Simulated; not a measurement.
# Ti2O4, r2SCAN: a self-consistent calculation at fixed positions

Program: an electronic-structure code (development build), plane waves with its own PAW datasets. The cell matches entry 9015929 of the Crystallography Open Database, at 1.028 times its volume per atom.

## Input

Lengths are in Å, energies in eV and positions fractional. Keys for the starting density, mixing and convergence are left out.

```yaml
crystal:
  lattice:
    - [0.0, 3.819225, 0.0]
    - [3.819225, 0.0, 0.0]
    - [1.909613, 1.909613, -4.8008]
  atoms:
    - { symbol: Ti, position: [0.0, 0.0, 0.0], spin: 1.0 }
    - { symbol: Ti, position: [0.75, 0.25, 0.5], spin: 1.0 }
    - { symbol: O, position: [0.20806, 0.20806, 0.58388] }
    - { symbol: O, position: [0.95806, 0.45806, 0.08388] }
    - { symbol: O, position: [0.54194, 0.04194, 0.91612] }
    - { symbol: O, position: [0.79194, 0.79194, 0.41612] }
kpoints:
  mp_grid: { grid: [5, 5, 4], shift: [0.5, 0.5, 0.0] }
magnetization:
  spin_polarized: true
scf:
  occupations: { method: fermi_dirac }
hamiltonian:
  pseudopotentials: { kind: paw }
  xc: r2scan
basis:
  ecutwfc: 500
```

## Result

- Free energy: -7292.6328 eV per cell, -1215.4388 eV per atom (its zero depends on the PAW datasets)
- Energy extrapolated to zero smearing: -7292.6328 eV per cell
- Valence electrons: 48
- k-points at the start of the run: 33
- Spin: collinear, with every site's spin moment under 0.01 μB

Electrons near each atom are the smooth valence density's integral over a sphere (radii in Å: Ti 1.40, O 0.95). The spheres may overlap, only waves up to 11 Å⁻¹ are summed, and the values aren't ionic charges.

| Atom | Electrons |
|---|---|
| Ti 1 | 11.80 |
| Ti 2 | 11.80 |
| O 3 | 5.78 |
| O 4 | 5.78 |
| O 5 | 5.78 |
| O 6 | 5.78 |

Long-wave Fourier components of the smooth valence density, as its integral over the cell times exp(-iG·r), in electrons:

| h k l | d, Å | Re | Im |
|---|---|---|---|
| 0 1 0 | 3.549 | 10.5 | -10.5 |
| 0 1 1 | 3.549 | 10.5 | 10.5 |
| 1 0 0 | 3.549 | 10.5 | 10.5 |
| 1 0 1 | 3.549 | 10.5 | -10.5 |
| 0 1 2 | 2.453 | 0.43 | -0.43 |
| 0 1 -1 | 2.453 | 0.43 | 0.43 |
| 1 0 2 | 2.453 | 0.43 | 0.43 |
| 1 0 -1 | 2.453 | 0.43 | -0.43 |
| 0 0 2 | 2.400 | 19.2 | 0.00 |
| 1 1 0 | 2.354 | -1.31 | 0.00 |
| 1 1 2 | 2.354 | -1.31 | 0.00 |
| 1 -1 1 | 2.354 | -1.31 | 0.00 |
| 1 -1 -1 | 2.354 | -1.31 | 0.00 |
| 0 2 1 | 1.910 | 20.5 | 0.00 |

This state isn't known to be the ground state.
